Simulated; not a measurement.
# ErGeS4Li2, PBE +U: a self-consistent calculation at fixed positions

Program: an electronic-structure code (development build), plane waves with its own PAW datasets. The cell is a known structure type with other elements put in, at an estimated volume. It was generated, and needn't be a real material.

## Input

Lengths are in Å, energies in eV and positions fractional. Keys for the starting density, mixing and convergence are left out.

```yaml
crystal:
  lattice:
    - [-3.19280233, 3.19280233, 3.75445854]
    - [3.19280233, -3.19280233, 3.75445854]
    - [3.19280233, 3.19280233, -3.75445854]
  atoms:
    - { symbol: Er, position: [0.0, 0.0, 0.0] }
    - { symbol: Ge, position: [0.5, 0.5, 0.0] }
    - { symbol: S, position: [0.46722, 0.46722, 0.60724] }
    - { symbol: S, position: [0.53278, 0.14002, 0.0] }
    - { symbol: S, position: [0.85998, 0.85998, 0.39276] }
    - { symbol: S, position: [0.14002, 0.53278, 0.0] }
    - { symbol: Li, position: [0.75, 0.25, 0.5] }
    - { symbol: Li, position: [0.25, 0.75, 0.5] }
kpoints:
  mp_grid: { grid: [4, 4, 4], shift: [0.5, 0.5, 0.5] }
magnetization:
  spin_polarized: true
scf:
  occupations: { method: fermi_dirac }
hamiltonian:
  pseudopotentials: { kind: paw }
  xc: pbe
  hubbard:
    projectors: all-electron-ortho-atomic
    sites: [{ species: Er, l: f, u_eff: 3.66 }]
basis:
  ecutwfc: 420
```

## Result

- Free energy: -20408.6336 eV per cell, -2551.0792 eV per atom (its zero depends on the PAW datasets)
- Energy extrapolated to zero smearing: -20408.6256 eV per cell
- Valence electrons: 66
- k-points at the start of the run: 32 (the crystal's symmetry wasn't imposed)
- Spin: collinear
- Total spin moment of the cell: about 2.0 μB

Electrons near each atom are the smooth valence density's integral over a sphere (radii in Å: Er 1.40, Ge 1.40, S 1.32, Li 1.40). The spheres may overlap, only waves up to 11 Å⁻¹ are summed, and the values aren't ionic charges. The spin moments are the program's own, from other spheres that don't overlap.

| Atom | Electrons | Spin moment, μB |
|---|---|---|
| Er 1 | 19.96 | 2.04 |
| Ge 2 | 13.70 | 0.00 |
| S 3 | 5.49 | 0.00 |
| S 4 | 5.49 | 0.00 |
| S 5 | 5.49 | 0.00 |
| S 6 | 5.49 | 0.00 |
| Li 7 | 3.00 | 0.00 |
| Li 8 | 3.00 | 0.00 |

Eigenvalues of the Hubbard occupation matrices (spin up; spin down):

- Er 1 4f: 1.00 1.00 1.00 1.00 1.00 1.00 1.00; 0.00 0.00 0.97 0.99 0.99 0.99 1.00

Long-wave Fourier components of the smooth valence density, as its integral over the cell times exp(-iG·r), in electrons:

| h k l | d, Å | Re | Im |
|---|---|---|---|
| 0 1 0 | 4.864 | 3.47 | 0.00 |
| 0 1 -1 | 4.864 | 3.47 | 0.00 |
| 1 0 0 | 4.864 | 3.47 | 0.00 |
| 1 0 -1 | 4.864 | 3.47 | 0.00 |
| 0 0 1 | 4.515 | 26.6 | 0.00 |
| 1 -1 0 | 4.515 | 26.6 | 0.00 |
| 1 1 -1 | 3.755 | 16.2 | 0.00 |
| 1 -1 1 | 3.193 | 19.7 | 0.00 |
| 1 -1 -1 | 3.193 | 19.7 | 0.00 |
| 1 1 0 | 2.887 | 26.9 | 7.93 |
| 0 2 -1 | 2.887 | 26.9 | -7.93 |
| 1 1 -2 | 2.887 | 26.9 | 7.93 |
| 2 0 -1 | 2.887 | 26.9 | -7.93 |
| 0 1 -2 | 2.669 | 5.75 | -4.40 |

This state isn't known to be the ground state. An open f shell has many self-consistent states, and a run often ends in a higher one.
